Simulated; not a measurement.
# Se2K3NaO8, r2SCAN: a self-consistent calculation at fixed positions

Program: an electronic-structure code (development build), plane waves with its own PAW datasets. The cell matches entry 2101023 of the Crystallography Open Database, at 1.020 times its volume per atom.

## Input

Lengths are in Å, energies in eV and positions fractional. Keys for the starting density, mixing and convergence are left out.

```yaml
crystal:
  lattice:
    - [5.944984, 0.0, 0.0]
    - [-2.972492, 5.148511, 0.0]
    - [0.0, 0.0, 7.601849]
  atoms:
    - { symbol: Se, position: [0.3333, 0.6667, 0.27241] }
    - { symbol: Se, position: [0.6667, 0.3333, 0.72759] }
    - { symbol: K, position: [0.3333, 0.6667, 0.824] }
    - { symbol: K, position: [0.6667, 0.3333, 0.176] }
    - { symbol: K, position: [0.0, 0.0, 0.5] }
    - { symbol: Na, position: [0.0, 0.0, 0.0] }
    - { symbol: O, position: [0.3333, 0.6667, 0.4852] }
    - { symbol: O, position: [0.6667, 0.3333, 0.5148] }
    - { symbol: O, position: [0.1842, 0.3685, 0.1965] }
    - { symbol: O, position: [0.6315, 0.8157, 0.1965] }
    - { symbol: O, position: [0.1843, 0.8158, 0.1965] }
    - { symbol: O, position: [0.3685, 0.1842, 0.8035] }
    - { symbol: O, position: [0.8157, 0.6315, 0.8035] }
    - { symbol: O, position: [0.8158, 0.1843, 0.8035] }
kpoints:
  mp_grid: { grid: [4, 4, 3], shift: [0.0, 0.0, 0.0] }
magnetization:
  spin_polarized: false
scf:
  occupations: { method: methfessel_paxton, width: 0.2257 }
  lower_state_search: "off"
hamiltonian:
  pseudopotentials: { kind: paw }
  xc: r2scan
basis:
  ecutwfc: 500
```

## Result

- Free energy: -21621.6302 eV per cell, -1544.4022 eV per atom (its zero depends on the PAW datasets)
- Energy extrapolated to zero smearing: -21621.6302 eV per cell
- Valence electrons: 116
- k-points at the start of the run: 17
- Spin: not polarised

Electrons near each atom are the smooth valence density's integral over a sphere (radii in Å: Se 1.40, K 1.40, Na 1.40, O 0.95). The spheres may overlap, only waves up to 11 Å⁻¹ are summed, and the values aren't ionic charges.

| Atom | Electrons |
|---|---|
| Se 1 | 18.51 |
| Se 2 | 18.51 |
| K 3 | 7.82 |
| K 4 | 7.82 |
| K 5 | 7.80 |
| Na 6 | 8.29 |
| O 7 | 5.83 |
| O 8 | 5.83 |
| O 9 | 5.82 |
| O 10 | 5.82 |
| O 11 | 5.82 |
| O 12 | 5.82 |
| O 13 | 5.82 |
| O 14 | 5.82 |

Long-wave Fourier components of the smooth valence density, as its integral over the cell times exp(-iG·r), in electrons:

| h k l | d, Å | Re | Im |
|---|---|---|---|
| 0 0 1 | 7.602 | 3.34 | 0.00 |
| 0 1 0 | 5.149 | -9.67 | 0.00 |
| 1 0 0 | 5.149 | -9.67 | 0.00 |
| 1 -1 0 | 5.149 | -9.70 | 0.00 |
| 0 1 1 | 4.263 | 28.8 | 0.00 |
| 0 1 -1 | 4.263 | -17.7 | 0.00 |
| 1 0 1 | 4.263 | -17.7 | 0.00 |
| 1 0 -1 | 4.263 | 28.8 | 0.00 |
| 1 -1 1 | 4.263 | 28.8 | 0.00 |
| 1 -1 -1 | 4.263 | -17.6 | 0.00 |
| 0 0 2 | 3.801 | -30.6 | 0.00 |
| 0 1 2 | 3.058 | 12.2 | 0.00 |
| 0 1 -2 | 3.058 | 27.1 | 0.00 |
| 1 0 2 | 3.058 | 27.1 | 0.00 |

This state isn't known to be the ground state.
